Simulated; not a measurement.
# As8Zn8, PBE: a self-consistent calculation at fixed positions

Program: an electronic-structure code (development build), plane waves with its own PAW datasets. The cell is strained, with displaced atoms. It was generated, and needn't be a real material.

## Input

Lengths are in Å, energies in eV and positions fractional. Keys for the starting density, mixing and convergence are left out.

```yaml
crystal:
  lattice:
    - [5.624162, -0.001618, -0.016647]
    - [-0.00208, 7.126162, -0.015023]
    - [-0.022233, -0.015606, 7.485134]
  atoms:
    - { symbol: As, position: [0.149469, 0.055046, 0.11984] }
    - { symbol: As, position: [0.353994, 0.958558, 0.592921] }
    - { symbol: As, position: [0.622519, 0.422709, 0.889295] }
    - { symbol: As, position: [0.8262, 0.588369, 0.426775] }
    - { symbol: As, position: [0.869214, 0.93258, 0.895225] }
    - { symbol: As, position: [0.600088, 0.054258, 0.387438] }
    - { symbol: As, position: [0.356983, 0.536518, 0.063244] }
    - { symbol: As, position: [0.148679, 0.451973, 0.572208] }
    - { symbol: Zn, position: [0.522188, 0.649129, 0.611794] }
    - { symbol: Zn, position: [0.960277, 0.352355, 0.150399] }
    - { symbol: Zn, position: [0.029481, 0.879834, 0.354561] }
    - { symbol: Zn, position: [0.443357, 0.093426, 0.841896] }
    - { symbol: Zn, position: [0.519217, 0.380915, 0.339803] }
    - { symbol: Zn, position: [0.998908, 0.59662, 0.896166] }
    - { symbol: Zn, position: [0.962672, 0.119221, 0.639042] }
    - { symbol: Zn, position: [0.562511, 0.876764, 0.110858] }
kpoints:
  mp_grid: { grid: [3, 3, 3], shift: [0.5, 0.0, 0.0] }
magnetization:
  spin_polarized: false
scf:
  occupations: { method: gaussian, width: 0.0142 }
  lower_state_search: "off"
hamiltonian:
  pseudopotentials: { kind: paw }
  xc: pbe
basis:
  ecutwfc: 420
```

## Result

- Free energy: -65399.7033 eV per cell, -4087.4815 eV per atom (its zero depends on the PAW datasets)
- Energy extrapolated to zero smearing: -65399.7033 eV per cell
- Valence electrons: 216
- k-points at the start of the run: 14
- Spin: not polarised

Electrons near each atom are the smooth valence density's integral over a sphere (radii in Å: As 1.40, Zn 1.40). The spheres may overlap, only waves up to 11 Å⁻¹ are summed, and the values aren't ionic charges.

| Atom | Electrons |
|---|---|
| As 1 | 14.29 |
| As 2 | 14.64 |
| As 3 | 14.38 |
| As 4 | 14.41 |
| As 5 | 14.24 |
| As 6 | 14.36 |
| As 7 | 14.44 |
| As 8 | 14.15 |
| Zn 9 | 11.50 |
| Zn 10 | 11.22 |
| Zn 11 | 11.44 |
| Zn 12 | 11.53 |
| Zn 13 | 11.41 |
| Zn 14 | 11.39 |
| Zn 15 | 11.27 |
| Zn 16 | 11.35 |

Long-wave Fourier components of the smooth valence density, as its integral over the cell times exp(-iG·r), in electrons:

| h k l | d, Å | Re | Im |
|---|---|---|---|
| 0 0 1 | 7.485 | -0.90 | -1.49 |
| 0 1 0 | 7.126 | 4.19 | 0.31 |
| 1 0 0 | 5.624 | -4.82 | 2.58 |
| 0 1 -1 | 5.172 | 0.68 | -2.68 |
| 0 1 1 | 5.150 | -4.05 | -3.62 |
| 1 0 -1 | 4.509 | 0.27 | 1.30 |
| 1 0 1 | 4.484 | 4.20 | -1.70 |
| 1 -1 0 | 4.416 | 5.08 | -5.90 |
| 1 1 0 | 4.413 | -4.39 | -3.60 |
| 1 1 -1 | 3.814 | 9.96 | 8.09 |
| 1 -1 -1 | 3.807 | 12.2 | 5.79 |
| 1 -1 1 | 3.800 | 7.42 | 1.95 |
| 1 1 1 | 3.790 | 10.6 | 4.65 |
| 0 0 2 | 3.743 | 24.7 | 2.12 |

This state isn't known to be the ground state.
